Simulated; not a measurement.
# Zn2Cr4S8, PBE: a self-consistent calculation at fixed positions

Program: an electronic-structure code (development build), plane waves with its own PAW datasets. The cell is a known structure type with other elements put in, then strained and with its atoms displaced. It was generated, and needn't be a real material.

## Input

Lengths are in Å, energies in eV and positions fractional. Keys for the starting density, mixing and convergence are left out.

```yaml
crystal:
  lattice:
    - [0.210101, 5.063939, 5.228229]
    - [5.26083, 0.258501, 5.179829]
    - [5.265493, 5.020202, 0.253838]
  atoms:
    - { symbol: Zn, position: [0.08865, 0.162027, 0.110575] }
    - { symbol: Zn, position: [0.824058, 0.905349, 0.87314] }
    - { symbol: Cr, position: [0.571011, 0.405265, 0.537326] }
    - { symbol: Cr, position: [0.005052, 0.461898, 0.485246] }
    - { symbol: Cr, position: [0.543845, 0.501537, 0.940975] }
    - { symbol: Cr, position: [0.51859, 0.982897, 0.534252] }
    - { symbol: S, position: [0.253563, 0.315703, 0.229677] }
    - { symbol: S, position: [0.290216, 0.777264, 0.725573] }
    - { symbol: S, position: [0.234471, 0.28486, 0.733013] }
    - { symbol: S, position: [0.735723, 0.269908, 0.764662] }
    - { symbol: S, position: [0.74632, 0.239832, 0.285705] }
    - { symbol: S, position: [0.753187, 0.765622, 0.725951] }
    - { symbol: S, position: [0.285164, 0.739259, 0.295992] }
    - { symbol: S, position: [0.725085, 0.750389, 0.297204] }
kpoints:
  mp_grid: { grid: [3, 3, 3], shift: [0.0, 0.0, 0.0] }
magnetization:
  spin_polarized: false
scf:
  occupations: { method: fermi_dirac }
  lower_state_search: "off"
hamiltonian:
  pseudopotentials: { kind: paw }
  xc: pbe
basis:
  ecutwfc: 420
```

## Result

- Free energy: -27367.8022 eV per cell, -1954.8430 eV per atom (its zero depends on the PAW datasets)
- Energy extrapolated to zero smearing: -27367.5272 eV per cell
- Valence electrons: 128
- k-points at the start of the run: 14
- Spin: not polarised

Electrons near each atom are the smooth valence density's integral over a sphere (radii in Å: Zn 1.40, Cr 1.40, S 1.32). The spheres may overlap, only waves up to 11 Å⁻¹ are summed, and the values aren't ionic charges.

| Atom | Electrons |
|---|---|
| Zn 1 | 11.74 |
| Zn 2 | 11.52 |
| Cr 3 | 13.74 |
| Cr 4 | 13.52 |
| Cr 5 | 13.51 |
| Cr 6 | 13.65 |
| S 7 | 5.40 |
| S 8 | 5.34 |
| S 9 | 5.43 |
| S 10 | 5.98 |
| S 11 | 5.65 |
| S 12 | 5.54 |
| S 13 | 5.14 |
| S 14 | 5.35 |

Long-wave Fourier components of the smooth valence density, as its integral over the cell times exp(-iG·r), in electrons:

| h k l | d, Å | Re | Im |
|---|---|---|---|
| 1 1 1 | 6.106 | 9.97 | 1.22 |
| 1 0 0 | 5.783 | -12.2 | 13.7 |
| 0 0 1 | 5.710 | -13.9 | 9.88 |
| 0 1 0 | 5.696 | -10.1 | -10.9 |
| 0 1 1 | 5.152 | -0.33 | 3.14 |
| 1 1 0 | 5.067 | -1.57 | -4.11 |
| 1 0 1 | 4.903 | -2.99 | -13.1 |
| 1 2 1 | 3.684 | -18.9 | -2.10 |
| 2 1 1 | 3.633 | -17.9 | -5.26 |
| 1 1 2 | 3.626 | -17.1 | 2.29 |
| 1 0 -1 | 3.546 | 20.0 | 9.24 |
| 1 -1 0 | 3.481 | 10.8 | 5.63 |
| 0 1 -1 | 3.424 | 14.6 | 1.39 |
| 1 2 2 | 3.177 | -33.3 | 3.33 |

This state isn't known to be the ground state.
